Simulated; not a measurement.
# Ge2Zr2Se2, PBE: a self-consistent calculation at fixed positions

Program: an electronic-structure code (development build), plane waves with its own PAW datasets. The cell matches entry 1538436 of the Crystallography Open Database, at 1.001 times its volume per atom.

## Input

Lengths are in Å, energies in eV and positions fractional. Keys for the starting density, mixing and convergence are left out.

```yaml
crystal:
  lattice:
    - [3.691497, 0.0, 0.0]
    - [0.0, 3.691497, 0.0]
    - [0.0, 0.0, 8.243344]
  atoms:
    - { symbol: Ge, position: [0.0, 0.0, 0.0] }
    - { symbol: Ge, position: [0.5, 0.5, 0.0] }
    - { symbol: Zr, position: [0.0, 0.5, 0.268] }
    - { symbol: Zr, position: [0.5, 0.0, 0.732] }
    - { symbol: Se, position: [0.0, 0.5, 0.618] }
    - { symbol: Se, position: [0.5, 0.0, 0.382] }
kpoints:
  mp_grid: { grid: [5, 5, 3], shift: [0.5, 0.5, 0.5] }
magnetization:
  spin_polarized: false
scf:
  occupations: { method: gaussian, width: 0.0188 }
  lower_state_search: "off"
hamiltonian:
  pseudopotentials: { kind: paw }
  xc: pbe
basis:
  ecutwfc: 420
```

## Result

- Free energy: -27901.9717 eV per cell, -4650.3286 eV per atom (its zero depends on the PAW datasets)
- Energy extrapolated to zero smearing: -27901.9717 eV per cell
- Valence electrons: 84
- k-points at the start of the run: 12
- Spin: not polarised

Electrons near each atom are the smooth valence density's integral over a sphere (radii in Å: Ge 1.40, Zr 1.40, Se 1.40). The spheres may overlap, only waves up to 11 Å⁻¹ are summed, and the values aren't ionic charges.

| Atom | Electrons |
|---|---|
| Ge 1 | 13.20 |
| Ge 2 | 13.20 |
| Zr 3 | 10.00 |
| Zr 4 | 10.00 |
| Se 5 | 15.21 |
| Se 6 | 15.21 |

Long-wave Fourier components of the smooth valence density, as its integral over the cell times exp(-iG·r), in electrons:

| h k l | d, Å | Re | Im |
|---|---|---|---|
| 0 0 1 | 8.243 | 1.74 | 0.00 |
| 0 0 2 | 4.122 | 9.26 | 0.00 |
| 0 1 1 | 3.369 | 0.00 | -2.49 |
| 0 1 -1 | 3.369 | 0.00 | 2.49 |
| 1 0 1 | 3.369 | 0.00 | 2.49 |
| 1 0 -1 | 3.369 | 0.00 | -2.49 |
| 0 1 2 | 2.750 | 0.00 | 18.2 |
| 0 1 -2 | 2.750 | 0.00 | -18.2 |
| 1 0 2 | 2.750 | 0.00 | -18.2 |
| 1 0 -2 | 2.750 | 0.00 | 18.2 |
| 0 0 3 | 2.748 | 34.1 | 0.00 |
| 1 1 0 | 2.610 | -11.8 | 0.00 |
| 1 -1 0 | 2.610 | -11.8 | 0.00 |
| 1 1 1 | 2.489 | 32.3 | 0.00 |

This state isn't known to be the ground state.
